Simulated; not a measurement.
# Pt3In, r2SCAN: a self-consistent calculation at fixed positions

Program: an electronic-structure code (development build), plane waves with its own PAW datasets. The cell is strained, with displaced atoms. It was generated, and needn't be a real material.

## Input

Lengths are in Å, energies in eV and positions fractional. Keys for the starting density, mixing and convergence are left out.

```yaml
crystal:
  lattice:
    - [4.082016, -0.002174, 0.018534]
    - [-0.002174, 4.102417, 0.011104]
    - [0.018534, 0.011104, 4.041934]
  atoms:
    - { symbol: Pt, position: [0.52287, 0.484729, 0.0404] }
    - { symbol: Pt, position: [0.993243, 0.494076, 0.460995] }
    - { symbol: Pt, position: [0.523758, 0.00616, 0.498178] }
    - { symbol: In, position: [0.934447, 0.948533, 0.023791] }
kpoints:
  mp_grid: { grid: [5, 5, 5], shift: [0.5, 0.0, 0.5] }
magnetization:
  spin_polarized: false
scf:
  occupations: { method: fermi_dirac }
  lower_state_search: "off"
hamiltonian:
  pseudopotentials: { kind: paw }
  xc: r2scan
basis:
  ecutwfc: 500
```

## Result

- Free energy: -43222.7425 eV per cell, -10805.6856 eV per atom (its zero depends on the PAW datasets)
- Energy extrapolated to zero smearing: -43222.6913 eV per cell
- Valence electrons: 67
- k-points at the start of the run: 63
- Spin: not polarised

Electrons near each atom are the smooth valence density's integral over a sphere (radii in Å: Pt 1.40, In 1.40). The spheres may overlap, only waves up to 11 Å⁻¹ are summed, and the values aren't ionic charges.

| Atom | Electrons |
|---|---|
| Pt 1 | 17.11 |
| Pt 2 | 17.07 |
| Pt 3 | 17.05 |
| In 4 | 11.75 |

Long-wave Fourier components of the smooth valence density, as its integral over the cell times exp(-iG·r), in electrons:

| h k l | d, Å | Re | Im |
|---|---|---|---|
| 0 1 0 | 4.102 | -4.63 | 0.68 |
| 1 0 0 | 4.082 | -4.70 | 8.34 |
| 0 0 1 | 4.042 | -4.31 | -8.23 |
| 1 -1 0 | 2.895 | -3.49 | -0.73 |
| 1 1 0 | 2.892 | -4.91 | 5.56 |
| 0 1 1 | 2.887 | -3.61 | 6.12 |
| 1 0 1 | 2.885 | -2.30 | 1.53 |
| 0 1 -1 | 2.871 | -3.59 | -1.90 |
| 1 0 -1 | 2.859 | -4.15 | 3.17 |
| 1 1 1 | 2.364 | 28.8 | 1.98 |
| 1 -1 1 | 2.357 | 29.3 | -3.03 |
| 1 -1 -1 | 2.351 | 30.0 | -1.47 |
| 1 1 -1 | 2.341 | 27.7 | 3.18 |
| 0 2 0 | 2.051 | 23.8 | 4.20 |

This state isn't known to be the ground state.
